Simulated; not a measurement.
# P2Au4Ca2Bi4Ce2, PBE: a self-consistent calculation at fixed positions

Program: an electronic-structure code (development build), plane waves with its own PAW datasets. The cell is a stack of two films. It was generated, and needn't be a real material.

## Input

Lengths are in Å, energies in eV and positions fractional. Keys for the starting density, mixing and convergence are left out.

```yaml
crystal:
  lattice:
    - [4.647463, -0.035648, -0.044874]
    - [-1.038022, -9.429128, -0.076901]
    - [-0.086917, 0.080884, 8.37721]
  atoms:
    - { symbol: P, position: [0.089632, 0.25697, 0.119932] }
    - { symbol: P, position: [0.8147, 0.724641, 0.064337] }
    - { symbol: Au, position: [0.904317, 0.835428, 0.285054] }
    - { symbol: Au, position: [0.617021, 0.307145, 0.23161] }
    - { symbol: Ca, position: [0.452029, 0.980373, 0.091202] }
    - { symbol: Ca, position: [0.271722, 0.559967, 0.27907] }
    - { symbol: Bi, position: [0.583026, 0.352675, 0.50683] }
    - { symbol: Bi, position: [0.102198, 0.983121, 0.80571] }
    - { symbol: Ce, position: [0.045565, 0.415629, 0.83154] }
    - { symbol: Ce, position: [0.587165, 0.938544, 0.501888] }
    - { symbol: Bi, position: [0.537368, 0.658693, 0.819322] }
    - { symbol: Bi, position: [0.079755, 0.687867, 0.512197] }
    - { symbol: Au, position: [0.552772, 0.171542, 0.830621] }
    - { symbol: Au, position: [0.086881, 0.200168, 0.517738] }
kpoints:
  mp_grid: { grid: [4, 2, 2], shift: [0.5, 0.5, 0.5] }
magnetization:
  spin_polarized: false
scf:
  occupations: { method: fermi_dirac }
  lower_state_search: "off"
hamiltonian:
  pseudopotentials: { kind: paw }
  xc: pbe
basis:
  ecutwfc: 420
```

## Result

- Free energy: -120479.8534 eV per cell, -8605.7038 eV per atom (its zero depends on the PAW datasets)
- Energy extrapolated to zero smearing: -120479.5538 eV per cell
- Valence electrons: 190
- k-points at the start of the run: 8
- Spin: not polarised

Electrons near each atom are the smooth valence density's integral over a sphere (radii in Å: P 1.39, Au 1.40, Ca 1.40, Bi 1.40, Ce 1.40). The spheres may overlap, only waves up to 11 Å⁻¹ are summed, and the values aren't ionic charges.

| Atom | Electrons |
|---|---|
| P 1 | 4.38 |
| P 2 | 4.92 |
| Au 3 | 18.32 |
| Au 4 | 18.07 |
| Ca 5 | 8.50 |
| Ca 6 | 8.62 |
| Bi 7 | 13.16 |
| Bi 8 | 12.91 |
| Ce 9 | 9.30 |
| Ce 10 | 9.40 |
| Bi 11 | 12.97 |
| Bi 12 | 13.14 |
| Au 13 | 17.89 |
| Au 14 | 17.87 |

Long-wave Fourier components of the smooth valence density, as its integral over the cell times exp(-iG·r), in electrons:

| h k l | d, Å | Re | Im |
|---|---|---|---|
| 0 1 0 | 9.436 | 9.94 | -16.4 |
| 0 0 1 | 8.375 | -19.7 | 0.01 |
| 0 1 -1 | 6.322 | -3.21 | -4.38 |
| 0 1 1 | 6.206 | 13.4 | 8.85 |
| 0 2 0 | 4.718 | -29.2 | 4.92 |
| 1 0 0 | 4.623 | -4.99 | 5.56 |
| 1 -1 0 | 4.330 | 3.22 | -19.9 |
| 0 0 2 | 4.187 | -12.8 | 21.2 |
| 0 2 -1 | 4.144 | -14.2 | -17.0 |
| 1 0 -1 | 4.085 | -29.6 | 8.80 |
| 0 2 1 | 4.078 | 47.5 | 6.34 |
| 1 0 1 | 4.010 | -6.06 | -0.54 |
| 1 1 0 | 3.993 | 8.56 | 21.2 |
| 1 -1 -1 | 3.865 | 0.19 | 1.01 |

This state isn't known to be the ground state.
